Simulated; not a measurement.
# Au, PBE: a self-consistent calculation at fixed positions

Program: an electronic-structure code (development build), plane waves with its own PAW datasets. The system is an isolated atom, molecule or cluster in a periodic box.

## Input

Lengths are in Å, energies in eV and positions fractional. Keys for the starting density, mixing and convergence are left out.

```yaml
crystal:
  lattice:
    - [10.484169, 0.0, 0.0]
    - [0.0, 10.471625, 0.0]
    - [0.0, 0.0, 9.495075]
  atoms:
    - { symbol: Au, position: [0.449888, 0.539677, 0.832435] }
kpoints:
  mp_grid: { grid: [1, 1, 1], shift: [0.0, 0.0, 0.0] }
magnetization:
  spin_polarized: false
scf:
  occupations: { method: fermi_dirac }
  lower_state_search: "off"
hamiltonian:
  pseudopotentials: { kind: paw }
  xc: pbe
basis:
  ecutwfc: 420
```

## Result

- Free energy: -13146.2434 eV per cell, -13146.2434 eV per atom (its zero depends on the PAW datasets)
- Energy extrapolated to zero smearing: -13146.1740 eV per cell
- Valence electrons: 19
- k-points at the start of the run: 1
- Spin: not polarised

Electrons near each atom are the smooth valence density's integral over a sphere (radii in Å: Au 1.40). The spheres may overlap, only waves up to 11 Å⁻¹ are summed, and the values aren't ionic charges.

| Atom | Electrons |
|---|---|
| Au 1 | 17.55 |

Long-wave Fourier components of the smooth valence density, as its integral over the cell times exp(-iG·r), in electrons:

| h k l | d, Å | Re | Im |
|---|---|---|---|
| 1 0 0 | 10.484 | -17.3 | -5.63 |
| 0 1 0 | 10.472 | -17.6 | 4.48 |
| 0 0 1 | 9.495 | 8.91 | 15.6 |
| 1 1 0 | 7.409 | 17.4 | 1.14 |
| 1 -1 0 | 7.409 | 14.7 | 9.31 |
| 1 0 1 | 7.038 | -3.48 | -16.9 |
| 1 0 -1 | 7.038 | -12.8 | 11.6 |
| 0 1 1 | 7.034 | -12.0 | -12.4 |
| 0 1 -1 | 7.034 | -4.58 | 16.6 |
| 1 1 1 | 5.841 | 7.23 | 14.9 |
| 1 1 -1 | 5.841 | 9.12 | -13.8 |
| 1 -1 1 | 5.841 | -0.76 | 16.5 |
| 1 -1 -1 | 5.841 | 14.6 | -7.77 |
| 2 0 0 | 5.242 | 13.0 | 9.44 |

This state isn't known to be the ground state.
